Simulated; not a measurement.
# SrF2, PBE: a self-consistent calculation at fixed positions

Program: an electronic-structure code (development build), plane waves with its own PAW datasets. The cell matches entry 9016413 of the Crystallography Open Database, at 1.080 times its volume per atom.

## Input

Lengths are in Å, energies in eV and positions fractional. Keys for the starting density, mixing and convergence are left out.

```yaml
crystal:
  lattice:
    - [0.0, 2.931069, 2.931069]
    - [2.931069, 0.0, 2.931069]
    - [2.931069, 2.931069, 0.0]
  atoms:
    - { symbol: Sr, position: [0.0, 0.0, 0.0] }
    - { symbol: F, position: [0.25, 0.25, 0.25] }
    - { symbol: F, position: [0.75, 0.75, 0.75] }
kpoints:
  mp_grid: { grid: [5, 5, 5], shift: [0.0, 0.0, 0.0] }
magnetization:
  spin_polarized: false
scf:
  occupations: { method: fermi_dirac }
  lower_state_search: "off"
hamiltonian:
  pseudopotentials: { kind: paw }
  xc: pbe
basis:
  ecutwfc: 420
```

## Result

- Free energy: -5167.2024 eV per cell, -1722.4008 eV per atom (its zero depends on the PAW datasets)
- Energy extrapolated to zero smearing: -5167.2024 eV per cell
- Valence electrons: 24
- k-points at the start of the run: 10
- Spin: not polarised

Electrons near each atom are the smooth valence density's integral over a sphere (radii in Å: Sr 1.40, F 0.96). The spheres may overlap, only waves up to 11 Å⁻¹ are summed, and the values aren't ionic charges.

| Atom | Electrons |
|---|---|
| Sr 1 | 8.04 |
| F 2 | 6.72 |
| F 3 | 6.72 |

Long-wave Fourier components of the smooth valence density, as its integral over the cell times exp(-iG·r), in electrons:

| h k l | d, Å | Re | Im |
|---|---|---|---|
| 0 0 1 | 3.385 | 5.35 | 0.00 |
| 0 1 0 | 3.385 | 5.35 | 0.00 |
| 1 0 0 | 3.385 | 5.35 | 0.00 |
| 1 1 1 | 3.385 | 5.35 | 0.00 |
| 0 1 1 | 2.931 | -6.45 | 0.00 |
| 1 0 1 | 2.931 | -6.45 | 0.00 |
| 1 1 0 | 2.931 | -6.45 | 0.00 |
| 0 1 -1 | 2.073 | 10.9 | 0.00 |
| 1 0 -1 | 2.073 | 10.9 | 0.00 |
| 1 1 2 | 2.073 | 10.9 | 0.00 |
| 1 2 1 | 2.073 | 10.9 | 0.00 |
| 1 -1 0 | 2.073 | 10.9 | 0.00 |
| 2 1 1 | 2.073 | 10.9 | 0.00 |
| 0 1 2 | 1.768 | 1.61 | 0.00 |

This state isn't known to be the ground state.
